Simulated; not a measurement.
# Se4Tb2Rb2, PBE +U with spin-orbit coupling: a self-consistent calculation at fixed positions

Program: an electronic-structure code (development build), plane waves with its own PAW datasets. The cell matches entry 4318775 of the Crystallography Open Database, at 0.995 times its volume per atom.

## Input

Lengths are in Å, energies in eV and positions fractional. Keys for the starting density, mixing and convergence are left out.

```yaml
crystal:
  lattice:
    - [2.10659489, -1.21624066, 15.72969446]
    - [-2.10659489, 1.21624066, 7.86484723]
    - [2.10659489, 3.64872199, 0.0]
  atoms:
    - { symbol: Se, position: [0.23272, 0.23272, 0.0] }
    - { symbol: Se, position: [0.73272, 0.23272, 0.5] }
    - { symbol: Se, position: [0.26728, 0.76728, 0.5] }
    - { symbol: Se, position: [0.76728, 0.76728, 0.0] }
    - { symbol: Tb, position: [0.0, 0.5, 0.5], spin: 6, spin_axis: [-0.50002, 0.86602, 0.0] }
    - { symbol: Tb, position: [0.5, 0.5, 0.0], spin: 6, spin_axis: [-0.49998, -0.86604, 0.0] }
    - { symbol: Rb, position: [0.0, 0.0, 0.0] }
    - { symbol: Rb, position: [0.5, 0.0, 0.5] }
kpoints:
  mp_grid: { grid: [3, 5, 4], shift: [0.5, 0.5, 0.0] }
magnetization:
  noncollinear: true
  spin_orbit: true
scf:
  occupations: { method: cold, width: 0.0197 }
hamiltonian:
  pseudopotentials: { kind: paw_fr }
  xc: pbe
  hubbard: { projectors: atomic, sites: [{ species: Tb, l: f, u_eff: 6.46 }] }
basis:
  ecutwfc: 420
```

## Result

- Free energy: -48335.2535 eV per cell, -6041.9067 eV per atom (its zero depends on the PAW datasets)
- Energy extrapolated to zero smearing: -48335.2535 eV per cell
- Valence electrons: 120
- k-points at the start of the run: 31
- Spin: spinor wavefunctions
- Total spin moment of the cell: about (-7.1, 0.1, -0.1) μB

Electrons near each atom are the smooth valence density's integral over a sphere (radii in Å: Se 1.40, Tb 1.40, Rb 1.40). The spheres may overlap, only waves up to 11 Å⁻¹ are summed, and the values aren't ionic charges. The spin moments are the program's own, under a smooth weight round each atom that overlaps its neighbours', so an atom can show some of a neighbour's spin and they needn't add up to the total.

| Atom | Electrons | Spin moment (x, y, z), μB |
|---|---|---|
| Se 1 | 15.14 | 0.01, -0.01, 0.00 |
| Se 2 | 15.14 | 0.01, 0.01, 0.00 |
| Se 3 | 15.14 | 0.01, 0.01, 0.00 |
| Se 4 | 15.14 | 0.01, -0.01, 0.00 |
| Tb 5 | 16.60 | -3.38, 4.60, 0.60 |
| Tb 6 | 16.60 | -3.51, -4.49, -0.65 |
| Rb 7 | 7.44 | 0.00, 0.00, 0.00 |
| Rb 8 | 7.44 | 0.00, 0.00, 0.00 |

Eigenvalues of the Hubbard occupation matrices (spin and orbital together):

- Tb 5 4f: 0.00 0.00 0.00 0.01 0.01 0.02 1.00 1.00 1.00 1.00 1.00 1.00 1.00 1.00
- Tb 6 4f: 0.00 0.00 0.00 0.01 0.01 0.02 1.00 1.00 1.00 1.00 1.00 1.00 1.00 1.00

Long-wave Fourier components of the smooth valence density, as its integral over the cell times exp(-iG·r), in electrons:

| h k l | d, Å | Re | Im |
|---|---|---|---|
| 2 1 0 | 7.865 | -38.3 | 0.00 |
| 4 2 0 | 3.932 | -2.32 | 0.00 |
| 1 0 1 | 3.606 | -10.3 | 0.00 |
| 0 1 0 | 3.606 | -10.3 | 0.00 |
| 1 0 -1 | 3.606 | -10.3 | 0.00 |
| 1 1 -1 | 3.486 | -11.5 | 0.00 |
| 2 0 0 | 3.486 | -11.5 | 0.00 |
| 1 1 1 | 3.486 | -11.5 | 0.00 |
| 3 1 1 | 3.103 | 72.8 | 0.00 |
| 2 2 0 | 3.103 | 72.8 | 0.00 |
| 3 1 -1 | 3.103 | 72.8 | 0.00 |
| 3 2 -1 | 2.886 | 7.72 | 0.00 |
| 4 1 0 | 2.886 | 7.71 | 0.00 |
| 3 2 1 | 2.886 | 7.72 | 0.00 |

This state isn't known to be the ground state. An open f shell has many self-consistent states, and a run often ends in a higher one.
